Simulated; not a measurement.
# Cl2I2Cr2, r2SCAN with spin-orbit coupling: a self-consistent calculation at fixed positions

Program: an electronic-structure code (development build), plane waves with its own PAW datasets. The cell is a known structure type with other elements put in, at an estimated volume. It was generated, and needn't be a real material.

## Input

Lengths are in Å, energies in eV and positions fractional. Keys for the starting density, mixing and convergence are left out.

```yaml
crystal:
  lattice:
    - [4.343656, 0.0, 0.0]
    - [0.0, 4.343656, 0.0]
    - [0.0, 0.0, 7.362496]
  atoms:
    - { symbol: Cl, position: [0.0, 0.5, 0.635] }
    - { symbol: Cl, position: [0.5, 0.0, 0.365] }
    - { symbol: I, position: [0.0, 0.0, 0.0] }
    - { symbol: I, position: [0.5, 0.5, 0.0] }
    - { symbol: Cr, position: [0.0, 0.5, 0.18] }
    - { symbol: Cr, position: [0.5, 0.0, 0.82] }
kpoints:
  mp_grid: { grid: [4, 4, 3], shift: [0.0, 0.0, 0.5] }
magnetization:
  noncollinear: true
  spin_orbit: true
scf:
  occupations: { method: fermi_dirac }
hamiltonian:
  pseudopotentials: { kind: paw_fr }
  xc: r2scan
basis:
  ecutwfc: 500
```

## Result

- Free energy: -23957.0997 eV per cell, -3992.8500 eV per atom (its zero depends on the PAW datasets)
- Energy extrapolated to zero smearing: -23957.0617 eV per cell
- Valence electrons: 76
- k-points at the start of the run: 12
- Spin: spinor wavefunctions, with every site's spin moment under 0.01 μB

Electrons near each atom are the smooth valence density's integral over a sphere (radii in Å: Cl 1.28, I 1.40, Cr 1.40). The spheres may overlap, only waves up to 11 Å⁻¹ are summed, and the values aren't ionic charges.

| Atom | Electrons |
|---|---|
| Cl 1 | 6.14 |
| Cl 2 | 6.14 |
| I 3 | 15.40 |
| I 4 | 15.40 |
| Cr 5 | 13.34 |
| Cr 6 | 13.34 |

Long-wave Fourier components of the smooth valence density, as its integral over the cell times exp(-iG·r), in electrons:

| h k l | d, Å | Re | Im |
|---|---|---|---|
| 0 0 1 | 7.362 | 33.2 | 0.00 |
| 0 1 1 | 3.741 | 0.00 | 12.1 |
| 0 1 -1 | 3.741 | 0.00 | -12.1 |
| 1 0 1 | 3.741 | 0.00 | -12.1 |
| 1 0 -1 | 3.741 | 0.00 | 12.1 |
| 0 0 2 | 3.681 | 9.40 | 0.00 |
| 1 1 0 | 3.071 | -5.79 | 0.00 |
| 1 -1 0 | 3.071 | -5.79 | 0.00 |
| 1 1 1 | 2.835 | 15.5 | 0.00 |
| 1 1 -1 | 2.835 | 15.5 | 0.00 |
| 1 -1 1 | 2.835 | 15.5 | 0.00 |
| 1 -1 -1 | 2.835 | 15.5 | 0.00 |
| 0 1 2 | 2.808 | 0.00 | 20.6 |
| 0 1 -2 | 2.808 | 0.00 | -20.6 |

A later search on this cell and these settings reached a state 565 meV per atom lower, so the state above isn't the ground state.
